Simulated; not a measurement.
# BiNiF6, PBE with spin-orbit coupling: a self-consistent calculation at fixed positions

Program: an electronic-structure code (development build), plane waves with its own PAW datasets. The cell is a known structure type with other elements put in, then strained and with its atoms displaced. It was generated, and needn't be a real material.

## Input

Lengths are in Å, energies in eV and positions fractional. Keys for the starting density, mixing and convergence are left out.

```yaml
crystal:
  lattice:
    - [2.664797, 4.586143, -0.048297]
    - [-2.644976, 4.574699, -0.018738]
    - [-0.033084, -3.088277, 4.728864]
  atoms:
    - { symbol: Bi, position: [0.503437, 0.518439, 0.49749] }
    - { symbol: Ni, position: [0.047538, 0.980009, 0.041253], spin: 2, spin_axis: [-0.00586, -0.54678, 0.83725] }
    - { symbol: F, position: [0.213601, 0.652685, 0.728508] }
    - { symbol: F, position: [0.920516, 0.264692, 0.803546] }
    - { symbol: F, position: [0.577555, 0.907824, 0.746303] }
    - { symbol: F, position: [0.72041, 0.414443, 0.247374] }
    - { symbol: F, position: [0.048351, 0.797258, 0.228854] }
    - { symbol: F, position: [0.432614, 0.061835, 0.238297] }
kpoints:
  mp_grid: { grid: [4, 4, 4], shift: [0.5, 0.0, 0.5] }
magnetization:
  noncollinear: true
  spin_orbit: true
scf:
  occupations: { method: gaussian, width: 0.1848 }
hamiltonian:
  pseudopotentials: { kind: paw_fr }
  xc: pbe
basis:
  ecutwfc: 420
```

## Result

- Free energy: -23125.5649 eV per cell, -2890.6956 eV per atom (its zero depends on the PAW datasets)
- Energy extrapolated to zero smearing: -23125.5336 eV per cell
- Valence electrons: 75
- k-points at the start of the run: 64
- Spin: spinor wavefunctions
- Total spin moment of the cell: about (0.1, -1.6, 0.5) μB

Electrons near each atom are the smooth valence density's integral over a sphere (radii in Å: Bi 1.40, Ni 1.38, F 0.96). The spheres may overlap, only waves up to 11 Å⁻¹ are summed, and the values aren't ionic charges. The spin moments are the program's own, under a smooth weight round each atom that overlaps its neighbours', so an atom can show some of a neighbour's spin and they needn't add up to the total.

| Atom | Electrons | Spin moment (x, y, z), μB |
|---|---|---|
| Bi 1 | 12.96 | -0.01, 0.05, -0.01 |
| Ni 2 | 17.76 | 0.13, -1.49, 0.47 |
| F 3 | 6.69 | 0.01, -0.06, 0.02 |
| F 4 | 6.64 | 0.00, -0.02, 0.01 |
| F 5 | 6.71 | 0.00, 0.00, 0.00 |
| F 6 | 6.72 | 0.00, 0.00, 0.01 |
| F 7 | 6.74 | 0.02, -0.19, 0.06 |
| F 8 | 6.66 | 0.00, -0.08, 0.03 |

Long-wave Fourier components of the smooth valence density, as its integral over the cell times exp(-iG·r), in electrons:

| h k l | d, Å | Re | Im |
|---|---|---|---|
| 0 0 1 | 4.706 | 6.68 | -4.42 |
| 1 1 -1 | 4.375 | 3.72 | 2.04 |
| 0 1 0 | 4.364 | 8.11 | 5.80 |
| 1 0 0 | 4.354 | 4.63 | -2.73 |
| 1 0 -1 | 3.885 | 24.4 | -1.55 |
| 0 1 -1 | 3.841 | 25.9 | 3.12 |
| 1 1 0 | 3.817 | 25.6 | -5.17 |
| 1 1 -2 | 2.816 | 13.4 | 3.15 |
| 0 1 1 | 2.800 | 18.7 | -5.24 |
| 1 0 1 | 2.778 | 21.6 | -4.01 |
| 1 -1 0 | 2.655 | 3.05 | -7.56 |
| 2 1 -1 | 2.652 | 3.94 | -5.09 |
| 1 2 -1 | 2.642 | 5.95 | 1.84 |
| 1 0 -2 | 2.425 | 9.35 | 0.10 |

This state isn't known to be the ground state.
